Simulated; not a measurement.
# O4V4, a composed functional +U: a self-consistent calculation at fixed positions

Program: an electronic-structure code (development build), plane waves with its own PAW datasets. The cell is a known structure type with other elements put in, at an estimated volume. It was generated, and needn't be a real material.

## Input

Lengths are in Å, energies in eV and positions fractional. Keys for the starting density, mixing and convergence are left out.

```yaml
crystal:
  lattice:
    - [3.010253, 3.010253, 0.0]
    - [3.010253, -3.010253, 0.0]
    - [0.0, 0.0, 5.292861]
  atoms:
    - { symbol: O, position: [0.0, 0.0, 0.25], spin: 0.0 }
    - { symbol: O, position: [0.5, 0.5, 0.25], spin: 0.0 }
    - { symbol: O, position: [0.0, 0.0, 0.75], spin: 0.0 }
    - { symbol: O, position: [0.5, 0.5, 0.75], spin: 0.0 }
    - { symbol: V, position: [0.25, 0.25, 0.0], spin: 2.0 }
    - { symbol: V, position: [0.75, 0.75, 0.0], spin: -2.0 }
    - { symbol: V, position: [0.25, 0.75, 0.5], spin: 2.0 }
    - { symbol: V, position: [0.75, 0.25, 0.5], spin: 2.0 }
kpoints:
  mp_grid: { grid: [4, 4, 4], shift: [0.0, 0.0, 0.0] }
magnetization:
  spin_polarized: true
scf:
  occupations: { method: tetrahedron }
hamiltonian:
  pseudopotentials: { kind: paw }
  xc: { exchange: r2scan, correlation: pbe }
  hubbard:
    projectors: all-electron-ortho-atomic
    sites: [{ species: V, l: d, u_eff: 3.85 }]
basis:
  ecutwfc: 500
```

## Result

- Free energy: -13939.4910 eV per cell, -1742.4364 eV per atom (its zero depends on the PAW datasets)
- Valence electrons: 76
- k-points at the start of the run: 36 (the crystal's symmetry wasn't imposed)
- Spin: collinear
- Total spin moment of the cell: about 6.0 μB

Electrons near each atom are the smooth valence density's integral over a sphere (radii in Å: O 0.95, V 1.40). The spheres may overlap, only waves up to 11 Å⁻¹ are summed, and the values aren't ionic charges. The spin moments are the program's own, from other spheres that don't overlap.

| Atom | Electrons | Spin moment, μB |
|---|---|---|
| O 1 | 5.89 | 0.04 |
| O 2 | 5.89 | -0.02 |
| O 3 | 5.89 | -0.02 |
| O 4 | 5.89 | 0.04 |
| V 5 | 12.53 | 2.02 |
| V 6 | 12.51 | -1.99 |
| V 7 | 12.53 | 2.08 |
| V 8 | 12.52 | 2.08 |

Long-wave Fourier components of the smooth valence density, as its integral over the cell times exp(-iG·r), in electrons:

| h k l | d, Å | Re | Im |
|---|---|---|---|
| 0 1 0 | 4.257 | 0.00 | 0.03 |
| 1 0 0 | 4.257 | 0.00 | 0.03 |
| 0 1 1 | 3.317 | 0.00 | -0.07 |
| 0 1 -1 | 3.317 | 0.00 | -0.03 |
| 1 0 1 | 3.317 | 0.00 | -0.03 |
| 1 0 -1 | 3.317 | 0.00 | -0.05 |
| 1 1 0 | 3.010 | 18.4 | 0.00 |
| 1 -1 0 | 3.010 | 18.3 | 0.00 |
| 0 0 2 | 2.646 | 13.7 | 0.00 |
| 1 1 1 | 2.617 | -30.2 | 0.00 |
| 1 1 -1 | 2.617 | -30.3 | 0.00 |
| 1 -1 1 | 2.617 | 30.1 | 0.00 |
| 1 -1 -1 | 2.617 | 30.2 | 0.00 |
| 0 1 2 | 2.248 | 0.00 | 0.12 |

A later search on this cell and these settings reached a state 60 meV per atom lower, so the state above isn't the ground state.
